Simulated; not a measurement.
# Te2Cu4Na4O12, r2SCAN: a self-consistent calculation at fixed positions

Program: an electronic-structure code (development build), plane waves with its own PAW datasets. The cell is strained, with displaced atoms. It was generated, and needn't be a real material.

## Input

Lengths are in Å, energies in eV and positions fractional. Keys for the starting density, mixing and convergence are left out.

```yaml
crystal:
  lattice:
    - [5.954911, 4.165301, 5.613526]
    - [2.798286, -4.479031, 0.200392]
    - [2.077962, 0.075639, -5.412991]
  atoms:
    - { symbol: Te, position: [0.993229, 0.976244, 0.979584] }
    - { symbol: Te, position: [0.493952, 0.519298, 0.494854] }
    - { symbol: Cu, position: [0.316628, 0.959918, 0.326455] }
    - { symbol: Cu, position: [0.842696, 0.539569, 0.832849] }
    - { symbol: Cu, position: [0.163232, 0.490905, 0.180208] }
    - { symbol: Cu, position: [0.694423, 0.980962, 0.674062] }
    - { symbol: Na, position: [0.126287, 0.762745, 0.619943] }
    - { symbol: Na, position: [0.577514, 0.197792, 0.05838] }
    - { symbol: Na, position: [0.430131, 0.765663, 0.909731] }
    - { symbol: Na, position: [0.904503, 0.262982, 0.451281] }
    - { symbol: O, position: [0.180683, 0.85316, 0.969815] }
    - { symbol: O, position: [0.669566, 0.351255, 0.440062] }
    - { symbol: O, position: [0.476456, 0.137708, 0.744843] }
    - { symbol: O, position: [0.99654, 0.67101, 0.152174] }
    - { symbol: O, position: [0.346282, 0.700946, 0.555813] }
    - { symbol: O, position: [0.812565, 0.137448, 0.008631] }
    - { symbol: O, position: [0.00677, 0.327058, 0.781186] }
    - { symbol: O, position: [0.50901, 0.761316, 0.311099] }
    - { symbol: O, position: [0.390104, 0.41269, 0.242439] }
    - { symbol: O, position: [0.898247, 0.888415, 0.694507] }
    - { symbol: O, position: [0.143159, 0.107026, 0.303535] }
    - { symbol: O, position: [0.645916, 0.541292, 0.79849] }
kpoints:
  mp_grid: { grid: [2, 4, 4], shift: [0.5, 0.5, 0.0] }
magnetization:
  spin_polarized: false
scf:
  occupations: { method: cold, width: 0.0403 }
  lower_state_search: "off"
hamiltonian:
  pseudopotentials: { kind: paw }
  xc: r2scan
basis:
  ecutwfc: 500
```

## Result

- Free energy: -53274.3169 eV per cell, -2421.5599 eV per atom (its zero depends on the PAW datasets)
- Energy extrapolated to zero smearing: -53274.3179 eV per cell
- Valence electrons: 216
- k-points at the start of the run: 16
- Spin: not polarised

Electrons near each atom are the smooth valence density's integral over a sphere (radii in Å: Te 1.40, Cu 1.40, Na 1.40, O 0.95). The spheres may overlap, only waves up to 11 Å⁻¹ are summed, and the values aren't ionic charges.

| Atom | Electrons |
|---|---|
| Te 1 | 15.98 |
| Te 2 | 17.23 |
| Cu 3 | 19.69 |
| Cu 4 | 19.27 |
| Cu 5 | 19.07 |
| Cu 6 | 18.60 |
| Na 7 | 8.57 |
| Na 8 | 8.96 |
| Na 9 | 8.72 |
| Na 10 | 8.79 |
| O 11 | 5.83 |
| O 12 | 5.70 |
| O 13 | 5.60 |
| O 14 | 5.97 |
| O 15 | 5.98 |
| O 16 | 5.69 |
| O 17 | 5.72 |
| O 18 | 6.16 |
| O 19 | 6.06 |
| O 20 | 6.00 |
| O 21 | 5.75 |
| O 22 | 5.85 |

Long-wave Fourier components of the smooth valence density, as the integral over the cell of the density times exp(-iG·r), in electrons:

| h k l | d, Å | Re | Im |
|---|---|---|---|
| 1 0 0 | 8.656 | 2.35 | -1.09 |
| 1 0 -1 | 5.482 | 84.6 | -2.93 |
| 0 0 1 | 5.411 | 1.48 | 6.85 |
| 0 1 0 | 5.228 | 2.37 | 14.1 |
| 1 1 0 | 4.540 | 20.8 | -2.74 |
| 1 -1 0 | 4.413 | -21.0 | 0.46 |
| 2 0 0 | 4.328 | 6.31 | 3.91 |
| 2 0 -1 | 4.114 | 16.0 | -5.65 |
| 0 1 1 | 4.067 | -13.3 | 6.66 |
| 1 -1 -1 | 4.050 | -6.45 | -12.1 |
| 1 0 1 | 4.025 | -24.8 | 9.13 |
| 1 1 -1 | 3.563 | -6.43 | 15.3 |
| 0 1 -1 | 3.513 | 12.3 | -6.30 |
| 1 1 1 | 3.398 | -14.1 | 8.33 |

This state isn't known to be the ground state.
